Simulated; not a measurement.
# CuS2Cl2, r2SCAN: a self-consistent calculation at fixed positions

Program: an electronic-structure code (development build), plane waves with its own PAW datasets. The cell is a known structure type with other elements put in, at an estimated volume. It was generated, and needn't be a real material.

## Input

Lengths are in Å, energies in eV and positions fractional. Keys for the starting density, mixing and convergence are left out.

```yaml
crystal:
  lattice:
    - [-4.14375484, 0.0, 0.0]
    - [0.0, -4.33747051, 4.27951284]
    - [0.0, 4.33747051, 4.27951284]
  atoms:
    - { symbol: Cu, position: [0.0, 0.0, 0.0] }
    - { symbol: S, position: [0.0, 0.75, 0.25] }
    - { symbol: S, position: [0.0, 0.25, 0.75] }
    - { symbol: Cl, position: [0.5, 0.226, 0.226] }
    - { symbol: Cl, position: [0.5, 0.774, 0.774] }
kpoints:
  mp_grid: { grid: [4, 3, 3], shift: [0.0, 0.5, 0.5] }
magnetization:
  spin_polarized: false
scf:
  occupations: { method: fermi_dirac }
  lower_state_search: "off"
hamiltonian:
  pseudopotentials: { kind: paw }
  xc: r2scan
basis:
  ecutwfc: 500
```

## Result

- Free energy: -10605.8928 eV per cell, -2121.1786 eV per atom (its zero depends on the PAW datasets)
- Energy extrapolated to zero smearing: -10605.7066 eV per cell
- Valence electrons: 45
- k-points at the start of the run: 12
- Spin: not polarised

Electrons near each atom are the smooth valence density's integral over a sphere (radii in Å: Cu 1.40, S 1.32, Cl 1.28). The spheres may overlap, only waves up to 11 Å⁻¹ are summed, and the values aren't ionic charges.

| Atom | Electrons |
|---|---|
| Cu 1 | 18.40 |
| S 2 | 4.89 |
| S 3 | 4.89 |
| Cl 4 | 5.98 |
| Cl 5 | 5.98 |

Long-wave Fourier components of the smooth valence density, as its integral over the cell times exp(-iG·r), in electrons:

| h k l | d, Å | Re | Im |
|---|---|---|---|
| 0 0 1 | 6.093 | 19.3 | 0.00 |
| 0 1 0 | 6.093 | 19.3 | 0.00 |
| 0 1 -1 | 4.338 | 18.5 | 0.00 |
| 0 1 1 | 4.279 | 14.5 | 0.00 |
| 1 0 0 | 4.144 | 13.9 | 0.00 |
| 1 0 1 | 3.426 | 14.0 | 0.00 |
| 1 0 -1 | 3.426 | 14.0 | 0.00 |
| 1 1 0 | 3.426 | 14.0 | 0.00 |
| 1 -1 0 | 3.426 | 14.0 | 0.00 |
| 0 0 2 | 3.046 | 2.81 | 0.00 |
| 0 2 0 | 3.046 | 2.81 | 0.00 |
| 1 1 -1 | 2.996 | 2.64 | 0.00 |
| 1 -1 1 | 2.996 | 2.64 | 0.00 |
| 1 1 1 | 2.977 | 25.8 | 0.00 |

This state isn't known to be the ground state.
